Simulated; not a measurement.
# C4H4, PBE: a self-consistent calculation at fixed positions

Program: an electronic-structure code (development build), plane waves with its own PAW datasets. The cell matches entry 2100843 of the Crystallography Open Database, at 1.000 times its volume per atom.

## Input

Lengths are in Å, energies in eV and positions fractional. Keys for the starting density, mixing and convergence are left out.

```yaml
crystal:
  lattice:
    - [-6.198358, 0.0, 0.0]
    - [0.0, -3.011674, 2.789161]
    - [0.0, 3.011674, 2.789161]
  atoms:
    - { symbol: C, position: [0.9379, 0.9244, 0.0756] }
    - { symbol: C, position: [0.0621, 0.0756, 0.9244] }
    - { symbol: C, position: [0.4379, 0.5756, 0.4244] }
    - { symbol: C, position: [0.5621, 0.4244, 0.5756] }
    - { symbol: H, position: [0.8291, 0.7865, 0.2135] }
    - { symbol: H, position: [0.1709, 0.2135, 0.7865] }
    - { symbol: H, position: [0.3291, 0.7135, 0.2865] }
    - { symbol: H, position: [0.6709, 0.2865, 0.7135] }
kpoints:
  mp_grid: { grid: [3, 5, 5], shift: [0.0, 0.0, 0.0] }
magnetization:
  spin_polarized: false
scf:
  occupations: { method: fermi_dirac }
  lower_state_search: "off"
hamiltonian:
  pseudopotentials: { kind: paw }
  xc: pbe
basis:
  ecutwfc: 420
```

## Result

- Free energy: -1062.9178 eV per cell, -132.8647 eV per atom (its zero depends on the PAW datasets)
- Energy extrapolated to zero smearing: -1062.9178 eV per cell
- Valence electrons: 20
- k-points at the start of the run: 18
- Spin: not polarised

Electrons near each atom are the smooth valence density's integral over a sphere (radii in Å: C 1.06, H 0.66). The spheres may overlap, only waves up to 11 Å⁻¹ are summed, and the values aren't ionic charges.

| Atom | Electrons |
|---|---|
| C 1 | 4.54 |
| C 2 | 4.54 |
| C 3 | 4.54 |
| C 4 | 4.54 |
| H 5 | 0.85 |
| H 6 | 0.85 |
| H 7 | 0.85 |
| H 8 | 0.85 |

Long-wave Fourier components of the smooth valence density, as the integral over the cell of the density times exp(-iG·r), in electrons:

| h k l | d, Å | Re | Im |
|---|---|---|---|
| 1 0 1 | 3.415 | 9.08 | 0.00 |
| 1 0 -1 | 3.415 | 9.08 | 0.00 |
| 1 1 0 | 3.415 | 9.08 | 0.00 |
| 1 -1 0 | 3.415 | 9.08 | 0.00 |
| 2 0 0 | 3.099 | 5.77 | 0.00 |
| 0 1 -1 | 3.012 | 3.57 | 0.00 |
| 0 1 1 | 2.789 | 10.8 | 0.00 |
| 1 1 -1 | 2.709 | -3.37 | 0.00 |
| 1 -1 1 | 2.709 | 3.37 | 0.00 |
| 2 0 1 | 2.471 | 3.95 | 0.00 |
| 2 0 -1 | 2.471 | -3.95 | 0.00 |
| 2 1 0 | 2.471 | -3.95 | 0.00 |
| 2 -1 0 | 2.471 | 3.95 | 0.00 |
| 2 1 -1 | 2.160 | 3.48 | 0.00 |

This state isn't known to be the ground state.
